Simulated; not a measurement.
# F11NaZr2Ag, PBE: a self-consistent calculation at fixed positions

Program: an electronic-structure code (development build), plane waves with its own PAW datasets. The cell is a slab in vacuum. It was generated, and needn't be a real material.

## Input

Lengths are in Å, energies in eV and positions fractional. Keys for the starting density, mixing and convergence are left out.

```yaml
crystal:
  lattice:
    - [5.736089, 0.0, 0.0]
    - [-2.497285, 7.470668, 0.0]
    - [0.0, 0.0, 12.432352]
  atoms:
    - { symbol: F, position: [0.850041, 0.198753, 0.272004] }
    - { symbol: F, position: [0.297622, 0.620383, 0.06355] }
    - { symbol: F, position: [0.42922, 0.878355, 0.247332] }
    - { symbol: F, position: [0.701826, 0.93632, 0.099019] }
    - { symbol: Na, position: [0.177575, 0.787169, 0.386585] }
    - { symbol: F, position: [0.57412, 0.402465, 0.163609] }
    - { symbol: F, position: [0.35175, 0.154596, 0.296152] }
    - { symbol: F, position: [0.799809, 0.681095, 0.037545] }
    - { symbol: Zr, position: [0.575961, 0.144533, 0.175802] }
    - { symbol: Zr, position: [0.582329, 0.689197, 0.170263] }
    - { symbol: F, position: [0.287851, 0.078349, 0.068714] }
    - { symbol: F, position: [0.849141, 0.735202, 0.265571] }
    - { symbol: F, position: [0.326547, 0.556146, 0.286539] }
    - { symbol: F, position: [0.833947, 0.256404, 0.057464] }
    - { symbol: Ag, position: [0.158501, 0.289128, 0.383349] }
kpoints:
  mp_grid: { grid: [4, 3, 1], shift: [0.5, 0.5, 0.0] }
magnetization:
  spin_polarized: false
scf:
  occupations: { method: fermi_dirac }
  lower_state_search: "off"
hamiltonian:
  pseudopotentials: { kind: paw }
  xc: pbe
basis:
  ecutwfc: 420
```

## Result

- Free energy: -26347.1938 eV per cell, -1756.4796 eV per atom (its zero depends on the PAW datasets)
- Energy extrapolated to zero smearing: -26347.0366 eV per cell
- Valence electrons: 129
- k-points at the start of the run: 6
- Spin: not polarised

Electrons near each atom are the smooth valence density's integral over a sphere (radii in Å: F 0.96, Na 1.40, Zr 1.40, Ag 1.40). The spheres may overlap, only waves up to 11 Å⁻¹ are summed, and the values aren't ionic charges.

| Atom | Electrons |
|---|---|
| F 1 | 6.77 |
| F 2 | 6.62 |
| F 3 | 6.76 |
| F 4 | 6.73 |
| Na 5 | 8.18 |
| F 6 | 6.74 |
| F 7 | 6.77 |
| F 8 | 6.57 |
| Zr 9 | 10.49 |
| Zr 10 | 10.46 |
| F 11 | 6.62 |
| F 12 | 6.78 |
| F 13 | 6.71 |
| F 14 | 6.58 |
| Ag 15 | 17.91 |

Long-wave Fourier components of the smooth valence density, as the integral over the cell of the density times exp(-iG·r), in electrons:

| h k l | d, Å | Re | Im |
|---|---|---|---|
| 0 0 1 | 12.432 | 21.0 | -91.7 |
| 0 1 0 | 7.471 | 2.55 | -6.30 |
| 0 1 1 | 6.404 | -2.29 | 6.72 |
| 0 1 -1 | 6.404 | 8.07 | 12.9 |
| 0 0 2 | 6.216 | -20.3 | -10.7 |
| 1 0 0 | 5.440 | -14.6 | -7.14 |
| 1 -1 0 | 5.263 | 3.44 | 11.1 |
| 1 0 1 | 4.984 | -22.6 | 42.8 |
| 1 0 -1 | 4.984 | -12.9 | 10.6 |
| 1 -1 1 | 4.846 | 3.45 | -5.37 |
| 1 -1 -1 | 4.846 | -12.6 | -1.80 |
| 0 1 2 | 4.778 | 7.01 | -3.90 |
| 0 1 -2 | 4.778 | -13.0 | 5.16 |
| 0 0 3 | 4.144 | 14.2 | -17.3 |

This state isn't known to be the ground state.
